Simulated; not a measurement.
# Sn2Rb4Au7, RPBE: a self-consistent calculation at fixed positions

Program: an electronic-structure code (development build), plane waves with its own PAW datasets. The cell is strained, with displaced atoms. It was generated, and needn't be a real material.

## Input

Lengths are in Å, energies in eV and positions fractional. Keys for the starting density, mixing and convergence are left out.

```yaml
crystal:
  lattice:
    - [6.669043, 0.002461, 0.021267]
    - [-3.33239, 5.820403, -0.015103]
    - [-3.303489, 1.931955, 9.547083]
  atoms:
    - { symbol: Sn, position: [0.432702, 0.550483, 0.352764] }
    - { symbol: Sn, position: [0.549413, 0.458785, 0.657147] }
    - { symbol: Rb, position: [0.804603, 0.183141, 0.449156] }
    - { symbol: Rb, position: [0.201497, 0.853478, 0.554568] }
    - { symbol: Au, position: [0.978465, 0.996385, 0.982732] }
    - { symbol: Au, position: [0.78428, 0.199712, 0.771118] }
    - { symbol: Au, position: [0.737454, 0.763515, 0.739235] }
    - { symbol: Au, position: [0.200275, 0.189143, 0.786895] }
    - { symbol: Au, position: [0.204321, 0.822626, 0.217348] }
    - { symbol: Au, position: [0.780924, 0.780139, 0.25205] }
    - { symbol: Au, position: [0.191123, 0.157954, 0.233638] }
    - { symbol: Rb, position: [0.696224, 0.320939, 0.05842] }
    - { symbol: Rb, position: [0.319278, 0.699866, 0.968333] }
kpoints:
  mp_grid: { grid: [3, 3, 2], shift: [0.5, 0.0, 0.5] }
magnetization:
  spin_polarized: false
scf:
  occupations: { method: fermi_dirac }
  lower_state_search: "off"
hamiltonian:
  pseudopotentials: { kind: paw }
  xc: rpbe
basis:
  ecutwfc: 420
```

## Result

- Free energy: -117306.1675 eV per cell, -9023.5513 eV per atom (its zero depends on the PAW datasets)
- Energy extrapolated to zero smearing: -117306.1173 eV per cell
- Valence electrons: 197
- k-points at the start of the run: 9
- Spin: not polarised

Electrons near each atom are the smooth valence density's integral over a sphere (radii in Å: Sn 1.40, Rb 1.40, Au 1.40). The spheres may overlap, only waves up to 11 Å⁻¹ are summed, and the values aren't ionic charges.

| Atom | Electrons |
|---|---|
| Sn 1 | 12.46 |
| Sn 2 | 13.04 |
| Rb 3 | 7.48 |
| Rb 4 | 7.48 |
| Au 5 | 18.04 |
| Au 6 | 17.96 |
| Au 7 | 18.28 |
| Au 8 | 17.98 |
| Au 9 | 18.09 |
| Au 10 | 18.00 |
| Au 11 | 18.08 |
| Rb 12 | 7.48 |
| Rb 13 | 7.48 |

Long-wave Fourier components of the smooth valence density, as its integral over the cell times exp(-iG·r), in electrons:

| h k l | d, Å | Re | Im |
|---|---|---|---|
| 0 0 1 | 9.559 | 13.6 | 1.08 |
| 0 1 0 | 5.707 | 27.8 | 3.18 |
| 1 0 0 | 5.680 | 14.6 | 2.97 |
| 1 -1 -1 | 5.664 | 16.3 | -2.12 |
| 0 1 1 | 5.391 | 50.7 | -8.26 |
| 1 -1 0 | 5.377 | 54.3 | -2.31 |
| 1 0 -1 | 5.359 | 53.2 | 0.86 |
| 0 0 2 | 4.779 | -61.4 | 1.75 |
| 0 1 -1 | 4.523 | -6.26 | 0.23 |
| 1 0 1 | 4.514 | -7.42 | -9.12 |
| 1 -1 -2 | 4.488 | -11.1 | -0.73 |
| 1 -1 1 | 4.086 | -6.78 | 0.78 |
| 0 1 2 | 4.083 | 3.93 | 0.14 |
| 1 0 -2 | 4.065 | 0.98 | -6.49 |

This state isn't known to be the ground state.
